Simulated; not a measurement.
# AuCoO2, PBE +U: a self-consistent calculation at fixed positions

Program: an electronic-structure code (development build), plane waves with its own PAW datasets. The cell is a known structure type with other elements put in, then strained and with its atoms displaced. It was generated, and needn't be a real material.

## Input

Lengths are in Å, energies in eV and positions fractional. Keys for the starting density, mixing and convergence are left out.

```yaml
crystal:
  lattice:
    - [1.53988, 2.653487, 0.006607]
    - [-1.464898, 2.610196, -0.012356]
    - [0.014731, -1.761515, 6.386247]
  atoms:
    - { symbol: Au, position: [0.924384, 0.032371, 0.008814] }
    - { symbol: Co, position: [0.455222, 0.52403, 0.530159] }
    - { symbol: O, position: [0.186769, 0.03418, 0.280341] }
    - { symbol: O, position: [0.784072, 0.880908, 0.664245] }
kpoints:
  mp_grid: { grid: [7, 7, 3], shift: [0.5, 0.0, 0.0] }
magnetization:
  spin_polarized: true
scf:
  occupations: { method: gaussian, width: 0.1776 }
hamiltonian:
  pseudopotentials: { kind: paw }
  xc: pbe
  hubbard: { projectors: atomic, sites: [{ species: Co, l: d, u_eff: 4.14 }] }
basis:
  ecutwfc: 420
```

## Result

- Free energy: -19404.3693 eV per cell, -4851.0923 eV per atom (its zero depends on the PAW datasets)
- Energy extrapolated to zero smearing: -19404.3496 eV per cell
- Valence electrons: 48
- k-points at the start of the run: 74
- Spin: collinear
- Total spin moment of the cell: about 2.3 μB

Electrons near each atom are the smooth valence density's integral over a sphere (radii in Å: Au 1.40, Co 1.39, O 0.95). The spheres may overlap, only waves up to 11 Å⁻¹ are summed, and the values aren't ionic charges. The spin moments are the program's own, from other spheres that don't overlap.

| Atom | Electrons | Spin moment, μB |
|---|---|---|
| Au 1 | 18.12 | -0.09 |
| Co 2 | 16.79 | 2.22 |
| O 3 | 5.68 | -0.19 |
| O 4 | 5.73 | 0.06 |

Eigenvalues of the Hubbard occupation matrices (spin up; spin down):

- Co 2 3d: 0.94 0.99 0.99 0.99 1.00; 0.08 0.19 0.29 0.98 0.99

Long-wave Fourier components of the smooth valence density, as its integral over the cell times exp(-iG·r), in electrons:

| h k l | d, Å | Re | Im |
|---|---|---|---|
| 0 0 1 | 6.384 | -2.48 | 1.29 |
| 0 0 2 | 3.192 | 17.6 | -8.43 |
| 1 0 0 | 2.620 | 0.32 | 1.69 |
| 1 1 -1 | 2.607 | 6.31 | 1.02 |
| 0 1 0 | 2.550 | 5.08 | 1.60 |
| 1 0 -1 | 2.540 | 24.6 | 9.52 |
| 1 1 0 | 2.535 | 19.3 | 3.66 |
| 0 1 -1 | 2.496 | 21.6 | -0.94 |
| 1 0 1 | 2.322 | 11.9 | 2.69 |
| 1 1 -2 | 2.308 | 13.7 | 8.41 |
| 0 1 1 | 2.258 | 13.4 | -7.91 |
| 1 1 1 | 2.166 | -7.22 | -0.58 |
| 1 0 -2 | 2.165 | -6.92 | -0.43 |
| 0 1 -2 | 2.150 | -8.32 | -2.51 |

This state isn't known to be the ground state.
